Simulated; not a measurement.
# Pd6Y2, PBE0: a self-consistent calculation at fixed positions

Program: an electronic-structure code (development build), plane waves with its own PAW datasets. The cell is strained, with displaced atoms. It was generated, and needn't be a real material.

## Input

Lengths are in Å, energies in eV and positions fractional. Keys for the starting density, mixing and convergence are left out.

```yaml
crystal:
  lattice:
    - [8.188762, -0.052468, -0.011728]
    - [-0.026234, 4.091807, 0.230216]
    - [-0.005864, 0.230216, 4.116882]
  atoms:
    - { symbol: Pd, position: [0.992414, 0.520704, 0.509078] }
    - { symbol: Pd, position: [0.494743, 0.487376, 0.511334] }
    - { symbol: Pd, position: [0.253882, 0.993168, 0.494403] }
    - { symbol: Pd, position: [0.753066, 0.993687, 0.504195] }
    - { symbol: Pd, position: [0.249684, 0.513657, 0.976398] }
    - { symbol: Pd, position: [0.743656, 0.502271, 0.983568] }
    - { symbol: "Y", position: [0.008961, 0.982957, 0.015985] }
    - { symbol: "Y", position: [0.50512, 0.996461, 0.001553] }
kpoints:
  mp_grid: { grid: [1, 3, 3], shift: [0, 0, 0] }
magnetization:
  spin_polarized: false
scf:
  occupations: { method: gaussian, width: 0.0112 }
hamiltonian:
  pseudopotentials: { kind: paw }
  xc: pbe0
basis:
  ecutwfc: 420
```

## Result

The hybrid ran on the mesh above. Its free energy and density were then corrected to a 3×5×5 mesh, by adding the change that a PBE run showed between the two meshes.

- Free energy: -49557.2438 eV per cell, -6194.6555 eV per atom (its zero depends on the PAW datasets)
- Valence electrons: 130
- k-points at the start of the run: 5
- Spin: not polarised

Electrons near each atom are the smooth valence density's integral over a sphere (radii in Å: Pd 1.40, Y 1.40). The spheres may overlap, only waves up to 11 Å⁻¹ are summed, and the values aren't ionic charges.

| Atom | Electrons |
|---|---|
| Pd 1 | 17.43 |
| Pd 2 | 17.44 |
| Pd 3 | 17.43 |
| Pd 4 | 17.41 |
| Pd 5 | 17.43 |
| Pd 6 | 17.42 |
| Y 7 | 9.00 |
| Y 8 | 9.01 |

Long-wave Fourier components of the smooth valence density, as its integral over the cell times exp(-iG·r), in electrons:

| h k l | d, Å | Re | Im |
|---|---|---|---|
| 1 0 0 | 8.188 | -0.75 | 0.00 |
| 0 0 1 | 4.097 | -14.6 | 4.46 |
| 2 0 0 | 4.094 | -14.4 | 1.07 |
| 0 1 0 | 4.072 | -14.2 | 4.22 |
| 1 0 -1 | 3.667 | -0.22 | 0.53 |
| 1 -1 0 | 3.665 | -0.45 | -3.76 |
| 1 0 1 | 3.662 | -0.76 | -1.10 |
| 1 1 0 | 3.628 | 1.39 | 2.98 |
| 0 1 1 | 3.065 | -13.1 | -4.88 |
| 2 -1 0 | 2.906 | -12.6 | 0.10 |
| 2 0 -1 | 2.899 | -12.4 | -2.83 |
| 2 0 1 | 2.894 | -12.5 | -6.48 |
| 1 -1 -1 | 2.881 | 0.60 | 2.21 |
| 2 1 0 | 2.869 | -12.6 | -1.59 |

This state isn't known to be the ground state.
